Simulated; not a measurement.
# K2AlCd5, r2SCAN: a self-consistent calculation at fixed positions

Program: an electronic-structure code (development build), plane waves with its own PAW datasets. The cell is a known structure type with other elements put in, at an estimated volume. It was generated, and needn't be a real material.

## Input

Lengths are in Å, energies in eV and positions fractional. Keys for the starting density, mixing and convergence are left out.

```yaml
crystal:
  lattice:
    - [6.779434, 0.0, 0.0]
    - [0.0, 6.779434, 0.0]
    - [0.0, 0.0, 4.204044]
  atoms:
    - { symbol: K, position: [0.0, 0.5, 0.5] }
    - { symbol: K, position: [0.5, 0.0, 0.5] }
    - { symbol: Al, position: [0.0, 0.0, 0.0] }
    - { symbol: Cd, position: [0.0, 0.0, 0.5] }
    - { symbol: Cd, position: [0.219, 0.219, 0.0] }
    - { symbol: Cd, position: [0.781, 0.219, 0.0] }
    - { symbol: Cd, position: [0.781, 0.781, 0.0] }
    - { symbol: Cd, position: [0.219, 0.781, 0.0] }
kpoints:
  mp_grid: { grid: [3, 3, 4], shift: [0.0, 0.0, 0.5] }
magnetization:
  spin_polarized: false
scf:
  occupations: { method: fermi_dirac }
  lower_state_search: "off"
hamiltonian:
  pseudopotentials: { kind: paw }
  xc: r2scan
basis:
  ecutwfc: 500
```

## Result

- Free energy: -44954.3792 eV per cell, -5619.2974 eV per atom (its zero depends on the PAW datasets)
- Energy extrapolated to zero smearing: -44954.3175 eV per cell
- Valence electrons: 121
- k-points at the start of the run: 6
- Spin: not polarised

Electrons near each atom are the smooth valence density's integral over a sphere (radii in Å: K 1.40, Al 1.40, Cd 1.40). The spheres may overlap, only waves up to 11 Å⁻¹ are summed, and the values aren't ionic charges.

| Atom | Electrons |
|---|---|
| K 1 | 7.96 |
| K 2 | 7.96 |
| Al 3 | 5.08 |
| Cd 4 | 19.45 |
| Cd 5 | 19.03 |
| Cd 6 | 19.03 |
| Cd 7 | 19.03 |
| Cd 8 | 19.03 |

Long-wave Fourier components of the smooth valence density, as its integral over the cell times exp(-iG·r), in electrons:

| h k l | d, Å | Re | Im |
|---|---|---|---|
| 0 1 0 | 6.779 | 34.7 | 0.00 |
| 1 0 0 | 6.779 | 34.7 | 0.00 |
| 1 1 0 | 4.794 | 7.47 | 0.00 |
| 1 -1 0 | 4.794 | 7.47 | 0.00 |
| 0 0 1 | 4.204 | 36.7 | 0.00 |
| 0 1 1 | 3.573 | -2.42 | 0.00 |
| 0 1 -1 | 3.573 | -2.42 | 0.00 |
| 1 0 1 | 3.573 | -2.42 | 0.00 |
| 1 0 -1 | 3.573 | -2.42 | 0.00 |
| 0 2 0 | 3.390 | -27.0 | 0.00 |
| 2 0 0 | 3.390 | -27.0 | 0.00 |
| 1 1 1 | 3.161 | -0.57 | 0.00 |
| 1 1 -1 | 3.161 | -0.57 | 0.00 |
| 1 -1 1 | 3.161 | -0.57 | 0.00 |

This state isn't known to be the ground state.
